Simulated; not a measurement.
# S6P2Zn2, r2SCAN: a self-consistent calculation at fixed positions

Program: an electronic-structure code (development build), plane waves with its own PAW datasets. The cell is a known structure type with other elements put in, then strained and with its atoms displaced. It was generated, and needn't be a real material.

## Input

Lengths are in Å, energies in eV and positions fractional. Keys for the starting density, mixing and convergence are left out.

```yaml
crystal:
  lattice:
    - [-0.041749, 6.472292, 0.079924]
    - [3.712022, -3.207876, 4.366469]
    - [3.667024, 3.159827, -4.363612]
  atoms:
    - { symbol: S, position: [0.522379, 0.322489, 0.288464] }
    - { symbol: S, position: [0.504933, 0.697556, 0.688973] }
    - { symbol: P, position: [0.329433, 0.340845, 0.653735] }
    - { symbol: P, position: [0.667241, 0.632785, 0.312228] }
    - { symbol: Zn, position: [0.036801, 0.739607, 0.710373] }
    - { symbol: Zn, position: [0.987895, 0.264502, 0.272245] }
    - { symbol: S, position: [0.479168, 0.209969, 0.766559] }
    - { symbol: S, position: [0.961028, 0.216682, 0.786179] }
    - { symbol: S, position: [0.551039, 0.776005, 0.232311] }
    - { symbol: S, position: [0.040944, 0.807713, 0.202616] }
kpoints:
  mp_grid: { grid: [4, 3, 3], shift: [0.0, 0.0, 0.0] }
magnetization:
  spin_polarized: false
scf:
  occupations: { method: fermi_dirac }
  lower_state_search: "off"
hamiltonian:
  pseudopotentials: { kind: paw }
  xc: r2scan
basis:
  ecutwfc: 500
```

## Result

- Free energy: -13601.4961 eV per cell, -1360.1496 eV per atom (its zero depends on the PAW datasets)
- Energy extrapolated to zero smearing: -13601.4434 eV per cell
- Valence electrons: 70
- k-points at the start of the run: 19
- Spin: not polarised

Electrons near each atom are the smooth valence density's integral over a sphere (radii in Å: S 1.32, P 1.39, Zn 1.40). The spheres may overlap, only waves up to 11 Å⁻¹ are summed, and the values aren't ionic charges.

| Atom | Electrons |
|---|---|
| S 1 | 6.00 |
| S 2 | 5.62 |
| P 3 | 5.78 |
| P 4 | 6.75 |
| Zn 5 | 10.63 |
| Zn 6 | 10.66 |
| S 7 | 5.38 |
| S 8 | 5.47 |
| S 9 | 5.79 |
| S 10 | 5.45 |

Long-wave Fourier components of the smooth valence density, as its integral over the cell times exp(-iG·r), in electrons:

| h k l | d, Å | Re | Im |
|---|---|---|---|
| 0 1 0 | 5.659 | -5.05 | -0.11 |
| 0 0 1 | 5.653 | -6.91 | -0.74 |
| 1 0 0 | 5.276 | 8.06 | -0.05 |
| 1 -1 1 | 5.155 | 8.14 | -2.95 |
| 1 -1 0 | 4.896 | 5.16 | -0.17 |
| 1 0 1 | 4.834 | 9.83 | 0.55 |
| 0 1 -1 | 4.404 | 10.2 | -1.88 |
| 0 1 1 | 3.689 | -4.30 | 0.20 |
| 1 0 -1 | 3.304 | -5.63 | 0.68 |
| 1 1 0 | 3.286 | 2.93 | -0.88 |
| 1 -2 1 | 3.246 | -2.20 | -0.53 |
| 2 -1 1 | 3.235 | 14.8 | -0.72 |
| 1 -1 2 | 3.225 | -4.72 | -0.70 |
| 1 -1 -1 | 3.038 | -12.2 | 2.62 |

This state isn't known to be the ground state.
